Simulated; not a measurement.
# SbCs2F6Mo, PBE: a self-consistent calculation at fixed positions

Program: an electronic-structure code (development build), plane waves with its own PAW datasets. The cell is a known structure type with other elements put in, then strained and with its atoms displaced. It was generated, and needn't be a real material.

## Input

Lengths are in Å, energies in eV and positions fractional. Keys for the starting density, mixing and convergence are left out.

```yaml
crystal:
  lattice:
    - [-0.005074, 4.74914, 4.738683]
    - [4.753059, -0.006689, 4.740298]
    - [4.746802, 4.744498, -0.000432]
  atoms:
    - { symbol: Sb, position: [0.486026, 0.494126, 0.502755] }
    - { symbol: Cs, position: [0.24139, 0.262254, 0.234443] }
    - { symbol: Cs, position: [0.719192, 0.751592, 0.764201] }
    - { symbol: F, position: [0.775808, 0.192902, 0.223205] }
    - { symbol: F, position: [0.222083, 0.781277, 0.237679] }
    - { symbol: F, position: [0.210895, 0.788939, 0.79202] }
    - { symbol: F, position: [0.797179, 0.19674, 0.791838] }
    - { symbol: F, position: [0.213211, 0.228108, 0.789936] }
    - { symbol: F, position: [0.792763, 0.768562, 0.223695] }
    - { symbol: Mo, position: [0.003579, 0.996273, 0.961243] }
kpoints:
  mp_grid: { grid: [4, 4, 4], shift: [0.0, 0.0, 0.0] }
magnetization:
  spin_polarized: false
scf:
  occupations: { method: fermi_dirac }
  lower_state_search: "off"
hamiltonian:
  pseudopotentials: { kind: paw }
  xc: pbe
basis:
  ecutwfc: 420
```

## Result

- Free energy: -27633.9071 eV per cell, -2763.3907 eV per atom (its zero depends on the PAW datasets)
- Energy extrapolated to zero smearing: -27633.6962 eV per cell
- Valence electrons: 89
- k-points at the start of the run: 36
- Spin: not polarised

Electrons near each atom are the smooth valence density's integral over a sphere (radii in Å: Sb 1.40, Cs 1.40, F 0.96, Mo 1.40). The spheres may overlap, only waves up to 11 Å⁻¹ are summed, and the values aren't ionic charges.

| Atom | Electrons |
|---|---|
| Sb 1 | 12.83 |
| Cs 2 | 6.69 |
| Cs 3 | 6.69 |
| F 4 | 6.65 |
| F 5 | 6.64 |
| F 6 | 6.78 |
| F 7 | 6.79 |
| F 8 | 6.66 |
| F 9 | 6.66 |
| Mo 10 | 13.30 |

Long-wave Fourier components of the smooth valence density, as its integral over the cell times exp(-iG·r), in electrons:

| h k l | d, Å | Re | Im |
|---|---|---|---|
| 0 1 0 | 5.487 | 7.39 | 0.30 |
| 1 0 0 | 5.485 | 6.95 | -1.54 |
| 0 0 1 | 5.478 | 7.36 | 2.21 |
| 1 1 1 | 5.477 | 6.75 | 1.13 |
| 0 1 1 | 4.753 | 25.2 | 2.52 |
| 1 0 1 | 4.750 | 25.0 | 2.55 |
| 1 1 0 | 4.740 | 24.7 | 2.06 |
| 1 -1 0 | 3.364 | 16.7 | 2.45 |
| 1 2 1 | 3.356 | 15.9 | 3.09 |
| 0 1 -1 | 3.356 | 15.3 | -2.67 |
| 1 1 2 | 3.356 | 14.9 | 6.19 |
| 1 0 -1 | 3.356 | 15.4 | -1.12 |
| 2 1 1 | 3.354 | 15.1 | 8.55 |
| 0 2 1 | 2.867 | -5.08 | 1.36 |

This state isn't known to be the ground state.
